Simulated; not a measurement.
# Er16, PBE: a self-consistent calculation at fixed positions

Program: an electronic-structure code (development build), plane waves with its own PAW datasets. The cell is a slab in vacuum. It was generated, and needn't be a real material.

## Input

Lengths are in Å, energies in eV and positions fractional. Keys for the starting density, mixing and convergence are left out.

```yaml
crystal:
  lattice:
    - [3.726027, 0.0, 0.0]
    - [-0.478309, 5.613265, 0.0]
    - [0.0, 0.0, 32.328902]
  atoms:
    - { symbol: Er, position: [0.534098, 0.177403, 0.048574] }
    - { symbol: Er, position: [0.002552, 0.304306, 0.140049] }
    - { symbol: Er, position: [0.498249, 0.2622, 0.22987] }
    - { symbol: Er, position: [0.811183, 0.32164, 0.316908] }
    - { symbol: Er, position: [0.391699, 0.359638, 0.406419] }
    - { symbol: Er, position: [0.937163, 0.305304, 0.496493] }
    - { symbol: Er, position: [0.407073, 0.33687, 0.600546] }
    - { symbol: Er, position: [0.822277, 0.345586, 0.695718] }
    - { symbol: Er, position: [0.885704, 0.681073, 0.073158] }
    - { symbol: Er, position: [0.487293, 0.84379, 0.157868] }
    - { symbol: Er, position: [0.054085, 0.782463, 0.245278] }
    - { symbol: Er, position: [0.371309, 0.787389, 0.339837] }
    - { symbol: Er, position: [0.932514, 0.841125, 0.436774] }
    - { symbol: Er, position: [0.288463, 0.773154, 0.537646] }
    - { symbol: Er, position: [0.011365, 0.828046, 0.635963] }
    - { symbol: Er, position: [0.174087, 0.844213, 0.730318] }
kpoints:
  mp_grid: { grid: [5, 3, 1], shift: [0.5, 0.5, 0.0] }
magnetization:
  spin_polarized: false
scf:
  occupations: { method: fermi_dirac }
  lower_state_search: "off"
hamiltonian:
  pseudopotentials: { kind: paw }
  xc: pbe
basis:
  ecutwfc: 420
```

## Result

- Free energy: -193374.3952 eV per cell, -12085.8997 eV per atom (its zero depends on the PAW datasets)
- Energy extrapolated to zero smearing: -193370.1355 eV per cell
- Valence electrons: 352
- k-points at the start of the run: 8
- Spin: not polarised

Electrons near each atom are the smooth valence density's integral over a sphere (radii in Å: Er 1.40). The spheres may overlap, only waves up to 11 Å⁻¹ are summed, and the values aren't ionic charges.

| Atom | Electrons |
|---|---|
| Er 1 | 20.01 |
| Er 2 | 20.07 |
| Er 3 | 20.09 |
| Er 4 | 20.06 |
| Er 5 | 20.05 |
| Er 6 | 20.02 |
| Er 7 | 20.00 |
| Er 8 | 20.01 |
| Er 9 | 20.07 |
| Er 10 | 20.08 |
| Er 11 | 20.05 |
| Er 12 | 20.04 |
| Er 13 | 20.01 |
| Er 14 | 20.01 |
| Er 15 | 20.04 |
| Er 16 | 20.01 |

Long-wave Fourier components of the smooth valence density, as its integral over the cell times exp(-iG·r), in electrons:

| h k l | d, Å | Re | Im |
|---|---|---|---|
| 0 0 1 | 32.329 | -74.5 | -77.8 |
| 0 0 2 | 16.165 | -18.0 | -76.1 |
| 0 0 3 | 10.776 | 18.1 | -33.7 |
| 0 0 4 | 8.082 | -5.16 | 3.60 |
| 0 0 5 | 6.466 | -24.9 | -14.0 |
| 0 1 0 | 5.613 | -3.57 | 1.98 |
| 0 1 1 | 5.530 | 3.31 | -2.58 |
| 0 1 -1 | 5.530 | 21.1 | -9.12 |
| 0 0 6 | 5.388 | -15.3 | -24.3 |
| 0 1 2 | 5.303 | -7.53 | -13.4 |
| 0 1 -2 | 5.303 | -7.26 | -4.32 |
| 0 1 3 | 4.978 | -3.61 | -5.47 |
| 0 1 -3 | 4.978 | -10.6 | -1.10 |
| 0 0 7 | 4.618 | 1.98 | -20.9 |

This state isn't known to be the ground state.
